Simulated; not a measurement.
# S, PBE: a self-consistent calculation at fixed positions

Program: an electronic-structure code (development build), plane waves with its own PAW datasets. The system is an isolated atom, molecule or cluster in a periodic box.

## Input

Lengths are in Å, energies in eV and positions fractional. Keys for the starting density, mixing and convergence are left out.

```yaml
crystal:
  lattice:
    - [8.384286, 0.0, 0.0]
    - [0.0, 7.892811, 0.0]
    - [0.0, 0.0, 7.819879]
  atoms:
    - { symbol: S, position: [0.5, 0.5, 0.5], spin: 2.0 }
kpoints:
  mp_grid: { grid: [1, 1, 1], shift: [0.0, 0.0, 0.0] }
magnetization:
  spin_polarized: true
scf:
  occupations: { method: fermi_dirac }
hamiltonian:
  pseudopotentials: { kind: paw }
  xc: pbe
basis:
  ecutwfc: 420
```

## Result

- Free energy: -899.0217 eV per cell, -899.0217 eV per atom (its zero depends on the PAW datasets)
- Energy extrapolated to zero smearing: -898.9718 eV per cell
- Valence electrons: 6
- k-points at the start of the run: 1 (the crystal's symmetry wasn't imposed)
- Spin: collinear
- Total spin moment of the cell: about 2.0 μB

Electrons near each atom are the smooth valence density's integral over a sphere (radii in Å: S 1.32). The spheres may overlap, only waves up to 11 Å⁻¹ are summed, and the values aren't ionic charges. The spin moments are the program's own, from other spheres that don't overlap.

| Atom | Electrons | Spin moment, μB |
|---|---|---|
| S 1 | 4.71 | 2.00 |

Long-wave Fourier components of the smooth valence density, as its integral over the cell times exp(-iG·r), in electrons:

| h k l | d, Å | Re | Im |
|---|---|---|---|
| 1 0 0 | 8.384 | -5.30 | 0.00 |
| 0 1 0 | 7.893 | -5.27 | 0.00 |
| 0 0 1 | 7.820 | -5.27 | 0.00 |
| 1 1 0 | 5.747 | 4.60 | 0.00 |
| 1 -1 0 | 5.747 | 4.74 | 0.00 |
| 1 0 1 | 5.719 | 4.60 | 0.00 |
| 1 0 -1 | 5.719 | 4.73 | 0.00 |
| 0 1 1 | 5.555 | 4.60 | 0.00 |
| 0 1 -1 | 5.555 | 4.67 | 0.00 |
| 1 1 1 | 4.631 | -3.97 | 0.00 |
| 1 1 -1 | 4.631 | -4.14 | 0.00 |
| 1 -1 1 | 4.631 | -4.16 | 0.00 |
| 1 -1 -1 | 4.631 | -4.20 | 0.00 |
| 2 0 0 | 4.192 | 3.70 | 0.00 |

This state isn't known to be the ground state.
